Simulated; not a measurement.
# Ti2O4, r2SCANh: a self-consistent calculation at fixed positions

Program: an electronic-structure code (development build), plane waves with its own PAW datasets. The cell is strained, with displaced atoms. It was generated, and needn't be a real material.

## Input

Lengths are in Å, energies in eV and positions fractional. Keys for the starting density, mixing and convergence are left out.

```yaml
crystal:
  lattice:
    - [-1.84018137, 1.89090897, 4.76631051]
    - [1.99154066, -1.89460954, 4.82794313]
    - [1.85032412, 1.90475229, -4.7677814]
  atoms:
    - { symbol: Ti, position: [0.99805347, 0.00429705, 0.99779214], spin: 1.0 }
    - { symbol: Ti, position: [0.75796236, 0.26750182, 0.51002218], spin: 1.0 }
    - { symbol: O, position: [0.15066819, 0.12809833, 0.94399432] }
    - { symbol: O, position: [0.92709374, 0.42156221, 0.51141271] }
    - { symbol: O, position: [0.56132596, 0.08792753, 0.48915599] }
    - { symbol: O, position: [0.81009258, 0.82944274, 0.97833513] }
kpoints:
  mp_grid: { grid: [3, 3, 4], shift: [0, 0, 0] }
magnetization:
  spin_polarized: true
scf:
  occupations: { method: gaussian, width: 0.0187 }
hamiltonian:
  pseudopotentials: { kind: paw }
  xc: r2scanh
basis:
  ecutwfc: 500
```

## Result

The hybrid ran on the mesh above. Its free energy and density were then corrected to a 5×5×7 mesh, by adding the change that an r2SCAN run showed between the two meshes.

- Free energy: -7282.6941 eV per cell, -1213.7824 eV per atom (its zero depends on the PAW datasets)
- Valence electrons: 48
- k-points at the start of the run: 19
- Spin: collinear, with every site's spin moment under 0.01 μB

Electrons near each atom are the smooth valence density's integral over a sphere (radii in Å: Ti 1.40, O 0.95). The spheres may overlap, only waves up to 11 Å⁻¹ are summed, and the values aren't ionic charges.

| Atom | Electrons |
|---|---|
| Ti 1 | 13.40 |
| Ti 2 | 13.36 |
| O 3 | 6.03 |
| O 4 | 6.10 |
| O 5 | 5.94 |
| O 6 | 5.99 |

Long-wave Fourier components of the smooth valence density, as its integral over the cell times exp(-iG·r), in electrons:

| h k l | d, Å | Re | Im |
|---|---|---|---|
| 1 1 -1 | 4.795 | 0.14 | 0.58 |
| 0 1 0 | 3.604 | 13.0 | -12.4 |
| 0 1 -1 | 3.530 | 13.4 | 12.7 |
| 1 0 0 | 3.528 | 12.9 | 12.7 |
| 1 0 -1 | 3.527 | 12.1 | -13.1 |
| 0 0 1 | 2.707 | -0.28 | 2.59 |
| 1 -1 0 | 2.692 | 0.00 | -0.77 |
| 1 2 -1 | 2.496 | -0.71 | -3.51 |
| 1 2 -2 | 2.446 | -2.57 | 2.28 |
| 2 1 -1 | 2.444 | -3.03 | 0.69 |
| 2 1 -2 | 2.420 | -0.83 | -1.18 |
| 2 2 -2 | 2.398 | 4.50 | -1.59 |
| 1 1 0 | 2.379 | 4.11 | -1.89 |
| 0 2 -1 | 2.371 | 5.25 | -1.20 |

This state isn't known to be the ground state. A hybrid can settle in a wrong state on a partly filled d or f shell, so these values are doubtful.
